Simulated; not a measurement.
# ErRu2Ge2, PBE: a self-consistent calculation at fixed positions

Program: an electronic-structure code (development build), plane waves with its own PAW datasets. The cell is a known structure type with other elements put in, then strained and with its atoms displaced. It was generated, and needn't be a real material.

## Input

Lengths are in Å, energies in eV and positions fractional. Keys for the starting density, mixing and convergence are left out.

```yaml
crystal:
  lattice:
    - [-0.054636, 4.109659, 0.027686]
    - [4.224505, -0.054636, 0.02401]
    - [2.056944, 1.995237, -4.76449]
  atoms:
    - { symbol: Er, position: [0.039213, 0.996678, 0.985107] }
    - { symbol: Ru, position: [0.755048, 0.237424, 0.529626] }
    - { symbol: Ru, position: [0.318394, 0.785375, 0.486152] }
    - { symbol: Ge, position: [0.379565, 0.353324, 0.286365] }
    - { symbol: Ge, position: [0.593194, 0.60484, 0.746586] }
kpoints:
  mp_grid: { grid: [5, 5, 4], shift: [0.0, 0.0, 0.0] }
magnetization:
  spin_polarized: false
scf:
  occupations: { method: fermi_dirac }
  lower_state_search: "off"
hamiltonian:
  pseudopotentials: { kind: paw }
  xc: pbe
basis:
  ecutwfc: 420
```

## Result

- Free energy: -32434.3089 eV per cell, -6486.8618 eV per atom (its zero depends on the PAW datasets)
- Energy extrapolated to zero smearing: -32434.0049 eV per cell
- Valence electrons: 82
- k-points at the start of the run: 51
- Spin: not polarised

Electrons near each atom are the smooth valence density's integral over a sphere (radii in Å: Er 1.40, Ru 1.40, Ge 1.40). The spheres may overlap, only waves up to 11 Å⁻¹ are summed, and the values aren't ionic charges.

| Atom | Electrons |
|---|---|
| Er 1 | 20.02 |
| Ru 2 | 15.60 |
| Ru 3 | 15.78 |
| Ge 4 | 13.83 |
| Ge 5 | 14.00 |

Long-wave Fourier components of the smooth valence density, as its integral over the cell times exp(-iG·r), in electrons:

| h k l | d, Å | Re | Im |
|---|---|---|---|
| 0 0 1 | 4.790 | -10.6 | 3.31 |
| 0 1 0 | 3.881 | 4.97 | -1.92 |
| 0 1 1 | 3.848 | 2.77 | 1.56 |
| 1 0 0 | 3.795 | -5.43 | -4.46 |
| 1 0 1 | 3.757 | 6.46 | -2.71 |
| 1 -1 0 | 2.984 | 14.1 | -1.65 |
| 1 1 1 | 2.907 | 15.2 | 6.65 |
| 0 1 -1 | 2.562 | 21.9 | 2.39 |
| 1 0 -1 | 2.538 | 29.7 | -2.91 |
| 1 -1 -1 | 2.535 | 27.8 | -6.27 |
| 0 1 2 | 2.533 | 25.6 | 1.89 |
| 1 -1 1 | 2.531 | 24.3 | -4.96 |
| 1 1 0 | 2.505 | 28.6 | -6.94 |
| 1 0 2 | 2.505 | 29.5 | -3.05 |

This state isn't known to be the ground state.
